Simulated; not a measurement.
# CdHgS2, r2SCAN: a self-consistent calculation at fixed positions

Program: an electronic-structure code (development build), plane waves with its own PAW datasets. The cell is a known structure type with other elements put in, at an estimated volume. It was generated, and needn't be a real material.

## Input

Lengths are in Å, energies in eV and positions fractional. Keys for the starting density, mixing and convergence are left out.

```yaml
crystal:
  lattice:
    - [1.815843, 3.14513, 0.0]
    - [-1.815843, 3.14513, 0.0]
    - [0.0, 0.0, 6.785127]
  atoms:
    - { symbol: Cd, position: [0.0, 0.0, 0.0] }
    - { symbol: Hg, position: [0.0, 0.0, 0.5] }
    - { symbol: S, position: [0.3333, 0.3334, 0.245] }
    - { symbol: S, position: [0.6667, 0.6666, 0.755] }
kpoints:
  mp_grid: { grid: [6, 6, 3], shift: [0.0, 0.0, 0.5] }
magnetization:
  spin_polarized: false
scf:
  occupations: { method: fermi_dirac, width: 0.128 }
  lower_state_search: "off"
hamiltonian:
  pseudopotentials: { kind: paw }
  xc: r2scan
basis:
  ecutwfc: 500
```

## Result

- Free energy: -23908.6381 eV per cell, -5977.1595 eV per atom (its zero depends on the PAW datasets)
- Energy extrapolated to zero smearing: -23908.6248 eV per cell
- Valence electrons: 52
- k-points at the start of the run: 34
- Spin: not polarised

Electrons near each atom are the smooth valence density's integral over a sphere (radii in Å: Cd 1.40, Hg 1.40, S 1.32). The spheres may overlap, only waves up to 11 Å⁻¹ are summed, and the values aren't ionic charges.

| Atom | Electrons |
|---|---|
| Cd 1 | 18.69 |
| Hg 2 | 18.52 |
| S 3 | 5.37 |
| S 4 | 5.37 |

Long-wave Fourier components of the smooth valence density, as its integral over the cell times exp(-iG·r), in electrons:

| h k l | d, Å | Re | Im |
|---|---|---|---|
| 0 0 1 | 6.785 | 0.55 | 0.00 |
| 0 0 2 | 3.393 | 21.7 | 0.00 |
| 0 1 0 | 3.145 | 24.0 | 0.00 |
| 1 0 0 | 3.145 | 24.0 | 0.00 |
| 1 1 0 | 3.145 | 24.0 | 0.00 |
| 0 1 1 | 2.853 | -3.22 | 0.00 |
| 0 1 -1 | 2.853 | 5.09 | 0.00 |
| 1 0 1 | 2.853 | -3.22 | 0.00 |
| 1 0 -1 | 2.853 | 5.09 | 0.00 |
| 1 1 1 | 2.853 | 5.09 | 0.00 |
| 1 1 -1 | 2.853 | -3.22 | 0.00 |
| 0 1 2 | 2.307 | 21.7 | 0.00 |
| 0 1 -2 | 2.307 | 22.0 | 0.00 |
| 1 0 2 | 2.307 | 21.7 | 0.00 |

This state isn't known to be the ground state.
